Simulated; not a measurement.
# F2Se2Ho2, a composed functional: a self-consistent calculation at fixed positions

Program: an electronic-structure code (development build), plane waves with its own PAW datasets. The cell is a known structure type with other elements put in, at an estimated volume. It was generated, and needn't be a real material.

## Input

Lengths are in Å, energies in eV and positions fractional. Keys for the starting density, mixing and convergence are left out.

```yaml
crystal:
  lattice:
    - [3.842949, 0.0, 0.0]
    - [0.0, 3.842949, 0.0]
    - [0.0, 0.0, 6.960751]
  atoms:
    - { symbol: F, position: [0.75, 0.25, 0.0] }
    - { symbol: F, position: [0.25, 0.75, 0.0] }
    - { symbol: Se, position: [0.25, 0.25, 0.6448] }
    - { symbol: Se, position: [0.75, 0.75, 0.3552] }
    - { symbol: Ho, position: [0.25, 0.25, 0.22861], spin: 4.0 }
    - { symbol: Ho, position: [0.75, 0.75, 0.77139], spin: 4.0 }
kpoints:
  mp_grid: { grid: [5, 5, 3], shift: [0, 0, 0] }
magnetization:
  spin_polarized: true
scf:
  occupations: { method: fermi_dirac }
hamiltonian:
  pseudopotentials: { kind: paw }
  xc:
    exchange: pbe
    correlation: pbe
    exx: { coeff: 0.229, omega: 0.167 }
basis:
  ecutwfc: 420
```

## Result

- Free energy: -35208.9050 eV per cell, -5868.1508 eV per atom (its zero depends on the PAW datasets)
- Energy extrapolated to zero smearing: -35208.9050 eV per cell
- Valence electrons: 88
- k-points at the start of the run: 12
- Spin: collinear
- Total spin moment of the cell: about 8.0 μB

Electrons near each atom are the smooth valence density's integral over a sphere (radii in Å: F 0.96, Se 1.40, Ho 1.40). The spheres may overlap, only waves up to 11 Å⁻¹ are summed, and the values aren't ionic charges. The spin moments are the program's own, from other spheres that don't overlap.

| Atom | Electrons | Spin moment, μB |
|---|---|---|
| F 1 | 6.76 | 0.00 |
| F 2 | 6.76 | 0.00 |
| Se 3 | 15.29 | -0.01 |
| Se 4 | 15.29 | -0.01 |
| Ho 5 | 18.64 | 3.98 |
| Ho 6 | 18.64 | 3.98 |

Long-wave Fourier components of the smooth valence density, as the integral over the cell of the density times exp(-iG·r), in electrons:

| h k l | d, Å | Re | Im |
|---|---|---|---|
| 0 0 1 | 6.961 | 0.21 | 0.00 |
| 0 0 2 | 3.480 | -22.5 | 0.00 |
| 0 1 1 | 3.364 | -9.87 | 0.00 |
| 0 1 -1 | 3.364 | 9.87 | 0.00 |
| 1 0 1 | 3.364 | -9.87 | 0.00 |
| 1 0 -1 | 3.364 | 9.87 | 0.00 |
| 1 1 0 | 2.717 | -34.9 | 0.00 |
| 1 -1 0 | 2.717 | 34.9 | 0.00 |
| 0 1 2 | 2.580 | -25.3 | 0.00 |
| 0 1 -2 | 2.580 | 25.3 | 0.00 |
| 1 0 2 | 2.580 | -25.3 | 0.00 |
| 1 0 -2 | 2.580 | 25.3 | 0.00 |
| 1 1 1 | 2.531 | 18.7 | 0.00 |
| 1 1 -1 | 2.531 | 18.7 | 0.00 |

This state isn't known to be the ground state. A hybrid can settle in a wrong state on a partly filled d or f shell, so these values are doubtful.
